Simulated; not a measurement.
# P18Si3Mn3Cs6, r2SCAN +U: a self-consistent calculation at fixed positions

Program: an electronic-structure code (development build), plane waves with its own PAW datasets. The cell is a slab in vacuum. It was generated, and needn't be a real material.

## Input

Lengths are in Å, energies in eV and positions fractional. Keys for the starting density, mixing and convergence are left out.

```yaml
crystal:
  lattice:
    - [6.71547, 0.0, 0.0]
    - [3.363066, 5.766793, 0.0]
    - [0.0, 0.0, 32.37237736]
  atoms:
    - { symbol: P, position: [0.51551, 0.500716, 0.39618995] }
    - { symbol: P, position: [0.846533, 0.830797, 0.56649267] }
    - { symbol: P, position: [0.160988, 0.159813, 0.73716821] }
    - { symbol: P, position: [0.895028, 0.316238, 0.30092225] }
    - { symbol: P, position: [0.214848, 0.65079, 0.47010821] }
    - { symbol: P, position: [0.554464, 0.976939, 0.63983413] }
    - { symbol: P, position: [0.888946, 0.892665, 0.29948238] }
    - { symbol: P, position: [0.22276, 0.218301, 0.46922544] }
    - { symbol: P, position: [0.543259, 0.54316, 0.6397887] }
    - { symbol: P, position: [0.515526, 0.071858, 0.3955223] }
    - { symbol: P, position: [0.84022, 0.40389, 0.56718003] }
    - { symbol: P, position: [0.173101, 0.733313, 0.73743047] }
    - { symbol: P, position: [0.328008, 0.890111, 0.30046372] }
    - { symbol: P, position: [0.648019, 0.218441, 0.47078186] }
    - { symbol: P, position: [0.985951, 0.550748, 0.6406689] }
    - { symbol: P, position: [0.084117, 0.506338, 0.39788951] }
    - { symbol: P, position: [0.415628, 0.833431, 0.5674183] }
    - { symbol: P, position: [0.742257, 0.161123, 0.73726077] }
    - { symbol: Si, position: [0.705505, 0.695224, 0.34830498] }
    - { symbol: Si, position: [0.030723, 0.027419, 0.51746523] }
    - { symbol: Si, position: [0.37094, 0.354929, 0.68915553] }
    - { symbol: Mn, position: [0.025374, 0.039082, 0.26256953] }
    - { symbol: Mn, position: [0.362955, 0.364488, 0.4346858] }
    - { symbol: Mn, position: [0.70075, 0.684114, 0.60383405] }
    - { symbol: Cs, position: [0.370361, 0.359692, 0.30522985] }
    - { symbol: Cs, position: [0.699708, 0.698534, 0.4748272] }
    - { symbol: Cs, position: [0.020811, 0.030083, 0.64707459] }
    - { symbol: Cs, position: [0.026912, 0.029618, 0.39028736] }
    - { symbol: Cs, position: [0.367493, 0.358098, 0.56110346] }
    - { symbol: Cs, position: [0.693905, 0.691379, 0.73258035] }
kpoints:
  mp_grid: { grid: [3, 3, 1], shift: [0.0, 0.0, 0.0] }
magnetization:
  spin_polarized: false
scf:
  occupations: { method: fermi_dirac, width: 0.016 }
  lower_state_search: "off"
hamiltonian:
  pseudopotentials: { kind: paw }
  xc: r2scan
  hubbard:
    projectors: all-electron-ortho-atomic
    sites: [{ species: Mn, l: d, u: 2.87, j: 0.98 }]
efield:
  axis: 3
  dipole_correction: true
  amplitude: 0.012
basis:
  ecutwfc: 500
```

## Result

- Free energy: -61378.7738 eV per cell, -2045.9591 eV per atom (its zero depends on the PAW datasets)
- Energy extrapolated to zero smearing: -61378.7607 eV per cell
- Valence electrons: 201
- k-points at the start of the run: 5
- Spin: not polarised

Electrons near each atom are the smooth valence density's integral over a sphere (radii in Å: P 1.39, Si 1.40, Mn 1.40, Cs 1.40). The spheres may overlap, only waves up to 11 Å⁻¹ are summed, and the values aren't ionic charges.

| Atom | Electrons |
|---|---|
| P 1 | 4.49 |
| P 2 | 4.50 |
| P 3 | 4.00 |
| P 4 | 4.59 |
| P 5 | 4.65 |
| P 6 | 4.54 |
| P 7 | 4.57 |
| P 8 | 4.65 |
| P 9 | 4.50 |
| P 10 | 4.48 |
| P 11 | 4.64 |
| P 12 | 4.01 |
| P 13 | 4.40 |
| P 14 | 4.61 |
| P 15 | 4.54 |
| P 16 | 4.64 |
| P 17 | 4.58 |
| P 18 | 4.03 |
| Si 19 | 2.89 |
| Si 20 | 2.85 |
| Si 21 | 2.89 |
| Mn 22 | 15.17 |
| Mn 23 | 16.83 |
| Mn 24 | 16.75 |
| Cs 25 | 6.75 |
| Cs 26 | 6.75 |
| Cs 27 | 6.76 |
| Cs 28 | 6.75 |
| Cs 29 | 6.75 |
| Cs 30 | 6.73 |

Eigenvalues of the Hubbard occupation matrices (for one spin):

- Mn 22 3d: 0.32 0.54 0.55 0.79 0.81
- Mn 23 3d: 0.57 0.60 0.64 0.65 0.69
- Mn 24 3d: 0.61 0.62 0.63 0.64 0.65

Long-wave Fourier components of the smooth valence density, as its integral over the cell times exp(-iG·r), in electrons:

| h k l | d, Å | Re | Im |
|---|---|---|---|
| 0 0 1 | 32.372 | -123 | -0.62 |
| 0 0 2 | 16.186 | -4.05 | 0.12 |
| 0 0 3 | 10.791 | 34.0 | 2.69 |
| 0 0 4 | 8.093 | 2.97 | 0.90 |
| 0 0 5 | 6.474 | 1.42 | -17.7 |
| 1 1 0 | 5.806 | 0.92 | 0.24 |
| 1 0 0 | 5.801 | 0.28 | 1.46 |
| 0 1 0 | 5.767 | -0.72 | -1.35 |
| 1 1 1 | 5.715 | 19.3 | -25.0 |
| 1 1 -1 | 5.715 | -0.10 | 11.8 |
| 1 0 1 | 5.710 | -7.01 | -11.9 |
| 1 0 -1 | 5.710 | 30.2 | 10.0 |
| 0 1 1 | 5.677 | -7.11 | -11.7 |
| 0 1 -1 | 5.677 | 32.2 | 12.3 |

This state isn't known to be the ground state.
